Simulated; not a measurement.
# CoCrS2, CAM-B3LYP: a self-consistent calculation at fixed positions

Program: an electronic-structure code (development build), plane waves with its own PAW datasets. The cell is a known structure type with other elements put in, at an estimated volume. It was generated, and needn't be a real material.

## Input

Lengths are in Å, energies in eV and positions fractional. Keys for the starting density, mixing and convergence are left out.

```yaml
crystal:
  lattice:
    - [1.74013, 3.013991, 0.0]
    - [-1.74013, 3.013991, 0.0]
    - [0.0, -2.009327, 6.21866]
  atoms:
    - { symbol: Co, position: [0.1475, 0.1475, 0.4425], spin: 3.0 }
    - { symbol: Cr, position: [0.0, 0.0, 0.0], spin: 3.0 }
    - { symbol: S, position: [0.2661, 0.2661, 0.7983] }
    - { symbol: S, position: [0.7417, 0.7417, 0.2251] }
kpoints:
  mp_grid: { grid: [6, 6, 3], shift: [0, 0, 0] }
magnetization:
  spin_polarized: true
scf:
  occupations: { method: fermi_dirac }
hamiltonian:
  pseudopotentials: { kind: paw }
  xc: cam_b3lyp
basis:
  ecutwfc: 420
```

## Result

- Free energy: -10333.3203 eV per cell, -2583.3301 eV per atom (its zero depends on the PAW datasets)
- Energy extrapolated to zero smearing: -10333.3203 eV per cell
- Valence electrons: 43
- k-points at the start of the run: 34
- Spin: collinear
- Total spin moment of the cell: about 5.0 μB

Electrons near each atom are the smooth valence density's integral over a sphere (radii in Å: Co 1.39, Cr 1.40, S 1.32). The spheres may overlap, only waves up to 11 Å⁻¹ are summed, and the values aren't ionic charges. The spin moments are the program's own, from other spheres that don't overlap.

| Atom | Electrons | Spin moment, μB |
|---|---|---|
| Co 1 | 16.50 | 1.83 |
| Cr 2 | 13.39 | 2.82 |
| S 3 | 5.62 | -0.07 |
| S 4 | 5.63 | -0.01 |

Long-wave Fourier components of the smooth valence density, as its integral over the cell times exp(-iG·r), in electrons:

| h k l | d, Å | Re | Im |
|---|---|---|---|
| 0 0 1 | 6.219 | 0.07 | -5.69 |
| 0 0 2 | 3.109 | 14.1 | 9.29 |
| 0 1 0 | 2.975 | 16.5 | -10.0 |
| 1 0 0 | 2.975 | 16.5 | -10.0 |
| 1 1 -1 | 2.975 | 16.5 | 10.0 |
| 0 1 -1 | 2.868 | 0.73 | 11.6 |
| 1 0 -1 | 2.868 | 0.73 | 11.6 |
| 1 1 0 | 2.868 | 0.73 | -11.6 |
| 0 1 1 | 2.531 | 2.06 | 5.79 |
| 1 0 1 | 2.531 | 2.06 | 5.79 |
| 1 1 -2 | 2.531 | 2.06 | -5.79 |
| 0 1 -2 | 2.345 | 5.68 | -11.0 |
| 1 0 -2 | 2.345 | 5.68 | -11.0 |
| 1 1 1 | 2.345 | 5.68 | 11.0 |

This state isn't known to be the ground state. A hybrid can settle in a wrong state on a partly filled d or f shell, so these values are doubtful.
